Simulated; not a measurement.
# ScC31, PBE: a self-consistent calculation at fixed positions

Program: an electronic-structure code (development build), plane waves with its own PAW datasets. The cell is a crystal's, with a point defect. It was generated, and needn't be a real material.

## Input

Lengths are in Å, energies in eV and positions fractional. Keys for the starting density, mixing and convergence are left out.

```yaml
crystal:
  lattice:
    - [-3.61759562, 3.61759562, 3.61759562]
    - [3.61759562, -3.61759562, 3.61759562]
    - [3.61759562, 3.61759562, -3.61759562]
  atoms:
    - { symbol: Sc, position: [0.0, 0.0, 0.0] }
    - { symbol: C, position: [0.0, 0.25, 0.75] }
    - { symbol: C, position: [0.0, 0.5, 0.5] }
    - { symbol: C, position: [0.0, 0.75, 0.25] }
    - { symbol: C, position: [0.25, 0.0, 0.75] }
    - { symbol: C, position: [0.25, 0.25, 0.5] }
    - { symbol: C, position: [0.25, 0.5, 0.25] }
    - { symbol: C, position: [0.25, 0.75, 0.0] }
    - { symbol: C, position: [0.5, 0.0, 0.5] }
    - { symbol: C, position: [0.5, 0.25, 0.25] }
    - { symbol: C, position: [0.5, 0.5, 0.0] }
    - { symbol: C, position: [0.5, 0.75, 0.75] }
    - { symbol: C, position: [0.75, 0.0, 0.25] }
    - { symbol: C, position: [0.75, 0.25, 0.0] }
    - { symbol: C, position: [0.75, 0.5, 0.75] }
    - { symbol: C, position: [0.75, 0.75, 0.5] }
    - { symbol: C, position: [0.271777094, 0.271777094, 0.271777094], spin: 0.25 }
    - { symbol: C, position: [0.25, 0.5, 0.0] }
    - { symbol: C, position: [0.25, 0.75, 0.75] }
    - { symbol: C, position: [0.25, 0.0, 0.5] }
    - { symbol: C, position: [0.5, 0.25, 0.0] }
    - { symbol: C, position: [0.5, 0.5, 0.75] }
    - { symbol: C, position: [0.5, 0.75, 0.5] }
    - { symbol: C, position: [0.5, 0.0, 0.25] }
    - { symbol: C, position: [0.75, 0.25, 0.75] }
    - { symbol: C, position: [0.75, 0.5, 0.5] }
    - { symbol: C, position: [0.75, 0.75, 0.25] }
    - { symbol: C, position: [0.728222906, 0.0, 0.0], spin: 0.25 }
    - { symbol: C, position: [0.0, 0.25, 0.5] }
    - { symbol: C, position: [0.0, 0.5, 0.25] }
    - { symbol: C, position: [0.0, 0.728222906, 0.0], spin: 0.25 }
    - { symbol: C, position: [0.0, 0.0, 0.728222906], spin: 0.25 }
kpoints:
  mp_grid: { grid: [4, 4, 4], shift: [0.0, 0.0, 0.0] }
magnetization:
  spin_polarized: true
scf:
  occupations: { method: gaussian, width: 0.0564 }
hamiltonian:
  pseudopotentials: { kind: paw }
  xc: pbe
basis:
  ecutwfc: 420
```

## Result

- Free energy: -9894.6014 eV per cell, -309.2063 eV per atom (its zero depends on the PAW datasets)
- Energy extrapolated to zero smearing: -9894.5889 eV per cell
- Valence electrons: 135
- k-points at the start of the run: 8
- Spin: collinear
- Total spin moment of the cell: about 1.0 μB

Electrons near each atom are the smooth valence density's integral over a sphere (radii in Å: Sc 1.40, C 1.06). The spheres may overlap, only waves up to 11 Å⁻¹ are summed, and the values aren't ionic charges. The spin moments are the program's own, from other spheres that don't overlap.

| Atom | Electrons | Spin moment, μB |
|---|---|---|
| Sc 1 | 13.04 | 0.10 |
| C 2 | 4.63 | 0.00 |
| C 3 | 4.59 | 0.01 |
| C 4 | 4.63 | 0.00 |
| C 5 | 4.63 | 0.00 |
| C 6 | 4.63 | 0.00 |
| C 7 | 4.63 | 0.00 |
| C 8 | 4.63 | 0.00 |
| C 9 | 4.59 | 0.01 |
| C 10 | 4.63 | 0.00 |
| C 11 | 4.59 | 0.01 |
| C 12 | 4.63 | 0.00 |
| C 13 | 4.63 | 0.00 |
| C 14 | 4.63 | 0.00 |
| C 15 | 4.63 | 0.00 |
| C 16 | 4.63 | 0.00 |
| C 17 | 4.92 | 0.08 |
| C 18 | 4.58 | 0.01 |
| C 19 | 4.58 | 0.01 |
| C 20 | 4.58 | 0.01 |
| C 21 | 4.58 | 0.01 |
| C 22 | 4.58 | 0.01 |
| C 23 | 4.58 | 0.01 |
| C 24 | 4.58 | 0.01 |
| C 25 | 4.58 | 0.01 |
| C 26 | 4.58 | 0.01 |
| C 27 | 4.58 | 0.01 |
| C 28 | 4.92 | 0.08 |
| C 29 | 4.58 | 0.01 |
| C 30 | 4.58 | 0.01 |
| C 31 | 4.92 | 0.08 |
| C 32 | 4.92 | 0.08 |

Long-wave Fourier components of the smooth valence density, as its integral over the cell times exp(-iG·r), in electrons:

| h k l | d, Å | Re | Im |
|---|---|---|---|
| 1 0 -1 | 5.116 | 4.97 | 0.00 |
| 1 -1 0 | 5.116 | 4.97 | 0.00 |
| 0 0 1 | 5.116 | 4.97 | 0.00 |
| 0 1 0 | 5.116 | 4.97 | 0.00 |
| 0 1 -1 | 5.116 | 4.97 | 0.00 |
| 1 0 0 | 5.116 | 4.97 | 0.00 |
| 1 1 -1 | 3.618 | 3.49 | 0.00 |
| 1 -1 1 | 3.618 | 3.49 | 0.00 |
| 1 -1 -1 | 3.618 | 3.49 | 0.00 |
| 1 0 -2 | 2.954 | 3.84 | 0.76 |
| 1 -2 0 | 2.954 | 3.84 | 0.76 |
| 1 -2 1 | 2.954 | 3.84 | 0.76 |
| 2 0 -1 | 2.954 | 3.84 | -0.76 |
| 2 -1 0 | 2.954 | 3.84 | -0.76 |

This state isn't known to be the ground state.
